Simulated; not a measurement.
# SnH6K2O6Cd, r2SCAN: a self-consistent calculation at fixed positions

Program: an electronic-structure code (development build), plane waves with its own PAW datasets. The cell is a crystal's, with a point defect. It was generated, and needn't be a real material.

## Input

Lengths are in Å, energies in eV and positions fractional. Keys for the starting density, mixing and convergence are left out.

```yaml
crystal:
  lattice:
    - [3.506899, 1.922046, 4.386968]
    - [-3.44688, 1.840056, 4.377256]
    - [-0.040996, -3.92158, 4.452613]
  atoms:
    - { symbol: Sn, position: [0.977771, 0.02012, 0.012805] }
    - { symbol: H, position: [0.230518, 0.368588, 0.792749] }
    - { symbol: H, position: [0.78507, 0.245892, 0.362808] }
    - { symbol: H, position: [0.355016, 0.789598, 0.241732] }
    - { symbol: H, position: [0.762494, 0.664304, 0.174675] }
    - { symbol: H, position: [0.207412, 0.77044, 0.645309] }
    - { symbol: H, position: [0.624545, 0.207405, 0.756172] }
    - { symbol: K, position: [0.308357, 0.283938, 0.279285] }
    - { symbol: K, position: [0.70699, 0.725398, 0.723303] }
    - { symbol: O, position: [0.317695, 0.193402, 0.789932] }
    - { symbol: O, position: [0.820275, 0.297116, 0.172789] }
    - { symbol: O, position: [0.165568, 0.806015, 0.288567] }
    - { symbol: O, position: [0.731035, 0.824109, 0.199675] }
    - { symbol: O, position: [0.205222, 0.714866, 0.830876] }
    - { symbol: O, position: [0.821021, 0.184137, 0.699547] }
    - { symbol: Cd, position: [0.55007, 0.368037, 0.575905] }
kpoints:
  mp_grid: { grid: [4, 4, 4], shift: [0.0, 0.0, 0.5] }
magnetization:
  spin_polarized: false
scf:
  occupations: { method: fermi_dirac }
  lower_state_search: "off"
hamiltonian:
  pseudopotentials: { kind: paw }
  xc: r2scan
basis:
  ecutwfc: 500
```

## Result

- Free energy: -20892.1947 eV per cell, -1305.7622 eV per atom (its zero depends on the PAW datasets)
- Energy extrapolated to zero smearing: -20892.1865 eV per cell
- Valence electrons: 94
- k-points at the start of the run: 32
- Spin: not polarised

Electrons near each atom are the smooth valence density's integral over a sphere (radii in Å: Sn 1.40, H 0.66, K 1.40, O 0.95, Cd 1.40). The spheres may overlap, only waves up to 11 Å⁻¹ are summed, and the values aren't ionic charges.

| Atom | Electrons |
|---|---|
| Sn 1 | 12.64 |
| H 2 | 1.00 |
| H 3 | 1.01 |
| H 4 | 0.88 |
| H 5 | 1.09 |
| H 6 | 0.92 |
| H 7 | 1.31 |
| K 8 | 7.86 |
| K 9 | 7.85 |
| O 10 | 5.97 |
| O 11 | 5.86 |
| O 12 | 5.79 |
| O 13 | 5.95 |
| O 14 | 5.77 |
| O 15 | 5.91 |
| Cd 16 | 20.27 |

Long-wave Fourier components of the smooth valence density, as its integral over the cell times exp(-iG·r), in electrons:

| h k l | d, Å | Re | Im |
|---|---|---|---|
| 1 0 0 | 5.464 | -4.09 | 7.41 |
| 0 0 1 | 5.359 | -1.74 | 6.97 |
| 0 1 0 | 5.358 | 2.11 | -13.8 |
| 0 1 1 | 4.475 | 22.9 | 4.96 |
| 1 0 1 | 4.435 | 20.6 | -13.2 |
| 1 1 1 | 4.405 | -5.83 | -1.75 |
| 1 1 0 | 4.307 | 22.9 | 11.0 |
| 1 -1 0 | 3.476 | 16.2 | -11.7 |
| 1 0 -1 | 3.414 | 24.0 | 6.12 |
| 0 1 -1 | 3.345 | 12.5 | 13.9 |
| 1 -1 -1 | 2.945 | -3.03 | 11.4 |
| 1 1 2 | 2.901 | 17.5 | -8.46 |
| 1 -1 1 | 2.889 | 5.09 | 14.1 |
| 2 1 1 | 2.885 | 17.0 | -4.15 |

This state isn't known to be the ground state.
